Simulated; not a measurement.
# FeC2N2S, PBE: a self-consistent calculation at fixed positions

Program: an electronic-structure code (development build), plane waves with its own PAW datasets. The cell is a crystal's, with a point defect. It was generated, and needn't be a real material.

## Input

Lengths are in Å, energies in eV and positions fractional. Keys for the starting density, mixing and convergence are left out.

```yaml
crystal:
  lattice:
    - [0.036314, 3.824129, -0.008901]
    - [5.442533, -1.860486, 0.005615]
    - [1.642912, 0.029699, -6.223467]
  atoms:
    - { symbol: Fe, position: [0.008514, 0.001796, 0.998708], spin: 4.0 }
    - { symbol: C, position: [0.756021, 0.516637, 0.781522], spin: 0.0 }
    - { symbol: C, position: [0.23678, 0.477924, 0.225807], spin: 0.0 }
    - { symbol: "N", position: [0.85132, 0.718144, 0.816716], spin: 0.0 }
    - { symbol: "N", position: [0.144433, 0.284996, 0.178718], spin: 0.0 }
    - { symbol: S, position: [0.621915, 0.219969, 0.736001], spin: 0.0 }
kpoints:
  mp_grid: { grid: [5, 4, 3], shift: [0.0, 0.5, 0.5] }
magnetization:
  spin_polarized: true
scf:
  occupations: { method: fermi_dirac }
hamiltonian:
  pseudopotentials: { kind: paw }
  xc: pbe
total_charge: -1
basis:
  ecutwfc: 420
```

## Result

- Free energy: -6646.1687 eV per cell, -1107.6948 eV per atom (its zero depends on the PAW datasets)
- Energy extrapolated to zero smearing: -6646.1384 eV per cell
- Valence electrons: 41
- k-points at the start of the run: 30
- Spin: collinear
- Total spin moment of the cell: about 3.0 μB

Electrons near each atom are the smooth valence density's integral over a sphere (radii in Å: Fe 1.40, C 1.06, N 1.02, S 1.32). The spheres may overlap, only waves up to 11 Å⁻¹ are summed, and the values aren't ionic charges. The spin moments are the program's own, from other spheres that don't overlap.

| Atom | Electrons | Spin moment, μB |
|---|---|---|
| Fe 1 | 15.18 | 2.63 |
| C 2 | 4.76 | -0.01 |
| C 3 | 4.51 | 0.00 |
| N 4 | 5.32 | 0.01 |
| N 5 | 5.35 | 0.00 |
| S 6 | 5.58 | 0.03 |

Long-wave Fourier components of the smooth valence density, as its integral over the cell times exp(-iG·r), in electrons:

| h k l | d, Å | Re | Im |
|---|---|---|---|
| 0 0 1 | 6.224 | 19.2 | 4.93 |
| 0 1 0 | 5.279 | 6.46 | -4.83 |
| 0 1 1 | 4.654 | 7.60 | 1.28 |
| 1 0 0 | 3.615 | 15.0 | 1.57 |
| 0 1 -1 | 3.599 | 15.0 | -0.93 |
| 1 -1 0 | 3.576 | 15.0 | -2.16 |
| 1 0 1 | 3.258 | 1.86 | -2.81 |
| 1 -1 -1 | 3.216 | 2.65 | 1.64 |
| 0 0 2 | 3.112 | 0.05 | -0.11 |
| 0 1 2 | 3.041 | 10.5 | 2.32 |
| 1 0 -1 | 3.009 | 24.5 | 1.07 |
| 1 -1 1 | 2.996 | 24.1 | -2.05 |
| 0 2 1 | 2.689 | 13.1 | -2.22 |
| 0 2 0 | 2.640 | 6.80 | -1.03 |

This state isn't known to be the ground state.
